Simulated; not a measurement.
# RuSr2H6, r2SCAN: a self-consistent calculation at fixed positions

Program: an electronic-structure code (development build), plane waves with its own PAW datasets. The cell is strained, with displaced atoms. It was generated, and needn't be a real material.

## Input

Lengths are in Å, energies in eV and positions fractional. Keys for the starting density, mixing and convergence are left out.

```yaml
crystal:
  lattice:
    - [-0.040001, 3.747267, 3.746298]
    - [3.662334, -0.012388, 3.718685]
    - [3.631237, 3.688557, 0.018709]
  atoms:
    - { symbol: Ru, position: [0.036563, 0.973024, 0.995399] }
    - { symbol: Sr, position: [0.230834, 0.231152, 0.291562] }
    - { symbol: Sr, position: [0.771405, 0.740981, 0.734633] }
    - { symbol: H, position: [0.793539, 0.223331, 0.198296] }
    - { symbol: H, position: [0.180573, 0.805221, 0.222384] }
    - { symbol: H, position: [0.217547, 0.801497, 0.776212] }
    - { symbol: H, position: [0.811943, 0.227143, 0.708899] }
    - { symbol: H, position: [0.219217, 0.180909, 0.809767] }
    - { symbol: H, position: [0.786683, 0.752165, 0.223366] }
kpoints:
  mp_grid: { grid: [4, 4, 4], shift: [0.5, 0.0, 0.5] }
magnetization:
  spin_polarized: false
scf:
  occupations: { method: fermi_dirac }
  lower_state_search: "off"
hamiltonian:
  pseudopotentials: { kind: paw }
  xc: r2scan
basis:
  ecutwfc: 500
```

## Result

- Free energy: -13100.3877 eV per cell, -1455.5986 eV per atom (its zero depends on the PAW datasets)
- Energy extrapolated to zero smearing: -13100.3877 eV per cell
- Valence electrons: 42
- k-points at the start of the run: 32
- Spin: not polarised

Electrons near each atom are the smooth valence density's integral over a sphere (radii in Å: Ru 1.40, Sr 1.40, H 0.66). The spheres may overlap, only waves up to 11 Å⁻¹ are summed, and the values aren't ionic charges.

| Atom | Electrons |
|---|---|
| Ru 1 | 16.39 |
| Sr 2 | 8.12 |
| Sr 3 | 8.07 |
| H 4 | 0.72 |
| H 5 | 0.92 |
| H 6 | 0.88 |
| H 7 | 0.69 |
| H 8 | 0.86 |
| H 9 | 0.70 |

Long-wave Fourier components of the smooth valence density, as the integral over the cell of the density times exp(-iG·r), in electrons:

| h k l | d, Å | Re | Im |
|---|---|---|---|
| 1 0 0 | 4.326 | 15.3 | -2.85 |
| 0 1 0 | 4.284 | 13.9 | 2.14 |
| 1 1 1 | 4.264 | 13.7 | -0.30 |
| 0 0 1 | 4.236 | 11.0 | 0.51 |
| 1 0 1 | 3.723 | 1.54 | -1.88 |
| 1 1 0 | 3.723 | 1.90 | -2.28 |
| 0 1 1 | 3.666 | 1.58 | 2.61 |
| 2 1 1 | 2.649 | 15.0 | -2.71 |
| 1 -1 0 | 2.638 | 14.6 | -4.55 |
| 0 1 -1 | 2.616 | 14.7 | 2.33 |
| 1 0 -1 | 2.615 | 14.3 | -1.86 |
| 1 2 1 | 2.609 | 15.0 | 1.62 |
| 1 1 2 | 2.588 | 14.6 | -1.20 |
| 2 0 1 | 2.262 | 5.39 | -3.11 |

This state isn't known to be the ground state.
